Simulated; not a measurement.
# Au3Y3In3, revPBE: a self-consistent calculation at fixed positions

Program: an electronic-structure code (development build), plane waves with its own PAW datasets. The cell is a crystal's, with a point defect. It was generated, and needn't be a real material.

## Input

Lengths are in Å, energies in eV and positions fractional. Keys for the starting density, mixing and convergence are left out.

```yaml
crystal:
  lattice:
    - [3.730669, 6.531561, 0.100572]
    - [-3.671636, 6.497478, -0.045858]
    - [0.074386, 0.016047, 3.727094]
  atoms:
    - { symbol: Au, position: [0.340798, 0.307593, 0.021814] }
    - { symbol: Au, position: [0.660242, 0.686528, 0.001253] }
    - { symbol: "Y", position: [0.547958, 0.4416, 0.542996] }
    - { symbol: Au, position: [0.374608, 0.016453, 0.524244] }
    - { symbol: "Y", position: [0.006156, 0.584527, 0.527601] }
    - { symbol: "Y", position: [0.005706, 0.976978, 0.508666] }
    - { symbol: In, position: [0.271634, 0.73225, 0.053936] }
    - { symbol: In, position: [0.724207, 0.018459, 0.005969] }
    - { symbol: In, position: [0.988999, 0.223238, 0.017968] }
kpoints:
  mp_grid: { grid: [3, 3, 5], shift: [0.5, 0.5, 0.5] }
magnetization:
  spin_polarized: false
scf:
  occupations: { method: cold, width: 0.1106 }
  lower_state_search: "off"
hamiltonian:
  pseudopotentials: { kind: paw }
  xc: revpbe
basis:
  ecutwfc: 420
```

## Result

- Free energy: -67848.0629 eV per cell, -7538.6737 eV per atom (its zero depends on the PAW datasets)
- Energy extrapolated to zero smearing: -67848.0636 eV per cell
- Valence electrons: 129
- k-points at the start of the run: 23
- Spin: not polarised

Electrons near each atom are the smooth valence density's integral over a sphere (radii in Å: Au 1.40, Y 1.40, In 1.40). The spheres may overlap, only waves up to 11 Å⁻¹ are summed, and the values aren't ionic charges.

| Atom | Electrons |
|---|---|
| Au 1 | 18.10 |
| Au 2 | 17.99 |
| Y 3 | 9.06 |
| Au 4 | 17.86 |
| Y 5 | 8.98 |
| Y 6 | 9.68 |
| In 7 | 11.93 |
| In 8 | 11.82 |
| In 9 | 11.78 |

Long-wave Fourier components of the smooth valence density, as its integral over the cell times exp(-iG·r), in electrons:

| h k l | d, Å | Re | Im |
|---|---|---|---|
| 1 1 0 | 6.514 | -8.92 | -4.54 |
| 1 0 0 | 6.458 | -12.7 | -9.26 |
| 0 1 0 | 6.409 | 8.96 | -0.51 |
| 2 1 0 | 3.760 | 16.4 | 0.47 |
| 1 2 0 | 3.731 | 10.3 | 0.75 |
| 0 0 1 | 3.725 | 20.6 | -0.95 |
| 1 -1 0 | 3.699 | 14.1 | 0.08 |
| 1 0 1 | 3.282 | -7.88 | 7.78 |
| 0 1 -1 | 3.264 | -9.26 | -2.15 |
| 2 2 0 | 3.257 | 1.15 | 4.11 |
| 1 1 1 | 3.245 | -1.09 | 1.31 |
| 2 0 0 | 3.229 | -1.91 | 9.22 |
| 1 1 -1 | 3.222 | -3.43 | 5.88 |
| 0 2 0 | 3.204 | -0.84 | -9.01 |

This state isn't known to be the ground state.
